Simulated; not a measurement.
# Ge6Ni6Mg, a composed functional: a self-consistent calculation at fixed positions

Program: an electronic-structure code (development build), plane waves with its own PAW datasets. The cell is a known structure type with other elements put in, then strained and with its atoms displaced. It was generated, and needn't be a real material.

## Input

Lengths are in Å, energies in eV and positions fractional. Keys for the starting density, mixing and convergence are left out.

```yaml
crystal:
  lattice:
    - [5.157212, -0.009511, -0.011274]
    - [-2.586843, 4.445041, -0.011211]
    - [-0.017219, -0.029712, 7.690978]
  atoms:
    - { symbol: Ge, position: [0.340176, 0.676466, 0.000191] }
    - { symbol: Ge, position: [0.664716, 0.335052, 0.999394] }
    - { symbol: Ni, position: [0.982622, 0.49622, 0.256661] }
    - { symbol: Ni, position: [0.500793, 0.007365, 0.236794] }
    - { symbol: Ni, position: [0.501842, 0.504044, 0.240326] }
    - { symbol: Ni, position: [0.506513, 0.003787, 0.746064] }
    - { symbol: Ni, position: [0.991539, 0.49786, 0.746238] }
    - { symbol: Ni, position: [0.479147, 0.489202, 0.765604] }
    - { symbol: Ge, position: [0.007402, 0.002208, 0.337841] }
    - { symbol: Ge, position: [0.017528, 0.009589, 0.659166] }
    - { symbol: Mg, position: [0.990215, 0.995394, 0.99343] }
    - { symbol: Ge, position: [0.355023, 0.689238, 0.500034] }
    - { symbol: Ge, position: [0.658678, 0.320784, 0.498705] }
kpoints:
  mp_grid: { grid: [4, 4, 3], shift: [0.5, 0.0, 0.0] }
magnetization:
  spin_polarized: false
scf:
  occupations: { method: fermi_dirac }
  lower_state_search: "off"
hamiltonian:
  pseudopotentials: { kind: paw }
  xc: { exchange: r2scan, correlation: pbesol }
basis:
  ecutwfc: 500
```

## Result

- Free energy: -62878.4317 eV per cell, -4836.8024 eV per atom (its zero depends on the PAW datasets)
- Energy extrapolated to zero smearing: -62878.3345 eV per cell
- Valence electrons: 202
- k-points at the start of the run: 24
- Spin: not polarised

Electrons near each atom are the smooth valence density's integral over a sphere (radii in Å: Ge 1.40, Ni 1.38, Mg 1.40). The spheres may overlap, only waves up to 11 Å⁻¹ are summed, and the values aren't ionic charges.

| Atom | Electrons |
|---|---|
| Ge 1 | 13.36 |
| Ge 2 | 13.38 |
| Ni 3 | 17.95 |
| Ni 4 | 18.03 |
| Ni 5 | 17.97 |
| Ni 6 | 18.02 |
| Ni 7 | 17.94 |
| Ni 8 | 18.00 |
| Ge 9 | 13.03 |
| Ge 10 | 13.06 |
| Mg 11 | 9.03 |
| Ge 12 | 13.20 |
| Ge 13 | 13.24 |

Long-wave Fourier components of the smooth valence density, as its integral over the cell times exp(-iG·r), in electrons:

| h k l | d, Å | Re | Im |
|---|---|---|---|
| 0 0 1 | 7.691 | -2.04 | 0.20 |
| 1 -1 0 | 4.467 | -23.6 | -1.93 |
| 1 0 0 | 4.452 | -25.7 | 0.87 |
| 0 1 0 | 4.440 | -20.5 | -2.28 |
| 1 0 -1 | 3.866 | -10.0 | 0.33 |
| 1 -1 1 | 3.863 | -3.21 | 0.56 |
| 1 -1 -1 | 3.863 | 1.20 | 0.43 |
| 0 1 -1 | 3.858 | -7.37 | 0.32 |
| 0 0 2 | 3.845 | -47.9 | -0.89 |
| 1 0 1 | 3.841 | -3.92 | 1.17 |
| 0 1 1 | 3.833 | -4.77 | 1.00 |
| 1 0 -2 | 2.921 | 4.61 | -2.33 |
| 0 1 -2 | 2.918 | 8.69 | 7.15 |
| 1 -1 2 | 2.914 | 6.27 | 5.22 |

This state isn't known to be the ground state.
